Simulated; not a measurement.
# Si2Pd2Os2, LDA: a self-consistent calculation at fixed positions

Program: an electronic-structure code (development build), plane waves with its own PAW datasets. The cell is a known structure type with other elements put in, then strained and with its atoms displaced. It was generated, and needn't be a real material.

## Input

Lengths are in Å, energies in eV and positions fractional. Keys for the starting density, mixing and convergence are left out.

```yaml
crystal:
  lattice:
    - [1.869925, 3.43943, 0.020136]
    - [-1.93258, 3.475604, 0.002623]
    - [0.029851, 0.022398, 6.634639]
  atoms:
    - { symbol: Si, position: [0.355198, 0.365475, 0.758534] }
    - { symbol: Si, position: [0.644017, 0.68523, 0.231348] }
    - { symbol: Pd, position: [0.320543, 0.297499, 0.284962], spin: 1, spin_axis: [0.57232, 0.3412, 0.74568] }
    - { symbol: Pd, position: [0.631022, 0.701593, 0.747401], spin: 1, spin_axis: [0.04662, -0.99829, 0.0352] }
    - { symbol: Os, position: [0.947292, 0.99324, 0.00939], spin: 2, spin_axis: [0.12178, 0.97119, -0.20486] }
    - { symbol: Os, position: [0.962909, 0.056224, 0.532534], spin: 2, spin_axis: [0.18157, -0.52411, -0.83207] }
kpoints:
  mp_grid: { grid: [5, 5, 3], shift: [0.0, 0.0, 0.0] }
magnetization:
  noncollinear: true
  spin_orbit: false
scf:
  occupations: { method: fermi_dirac, width: 0.0599 }
hamiltonian:
  pseudopotentials: { kind: paw }
  xc: lda
basis:
  ecutwfc: 420
```

## Result

- Free energy: -37141.2559 eV per cell, -6190.2093 eV per atom (its zero depends on the PAW datasets)
- Energy extrapolated to zero smearing: -37141.2174 eV per cell
- Valence electrons: 76
- k-points at the start of the run: 75
- Spin: spinor wavefunctions, with every site's spin moment under 0.01 μB

Electrons near each atom are the smooth valence density's integral over a sphere (radii in Å: Si 1.40, Pd 1.40, Os 1.40). The spheres may overlap, only waves up to 11 Å⁻¹ are summed, and the values aren't ionic charges.

| Atom | Electrons |
|---|---|
| Si 1 | 4.27 |
| Si 2 | 4.11 |
| Pd 3 | 17.89 |
| Pd 4 | 18.01 |
| Os 5 | 14.75 |
| Os 6 | 14.83 |

Long-wave Fourier components of the smooth valence density, as its integral over the cell times exp(-iG·r), in electrons:

| h k l | d, Å | Re | Im |
|---|---|---|---|
| 0 0 1 | 6.634 | -3.03 | 2.45 |
| 1 1 0 | 3.457 | 2.99 | 0.25 |
| 0 1 0 | 3.358 | 10.6 | -2.88 |
| 0 0 2 | 3.317 | -7.32 | -0.51 |
| 1 0 0 | 3.306 | 3.52 | 3.45 |
| 1 1 1 | 3.074 | 17.9 | 7.33 |
| 1 1 -1 | 3.057 | -14.9 | -1.55 |
| 0 1 -1 | 3.002 | 20.9 | 5.09 |
| 0 1 1 | 2.990 | -18.1 | 6.52 |
| 1 0 1 | 2.972 | -16.3 | 1.29 |
| 1 0 -1 | 2.946 | 18.2 | 4.80 |
| 1 1 2 | 2.402 | 20.7 | -2.11 |
| 1 1 -2 | 2.385 | 26.6 | 10.3 |
| 0 1 -2 | 2.366 | 14.8 | 1.65 |

This state isn't known to be the ground state.
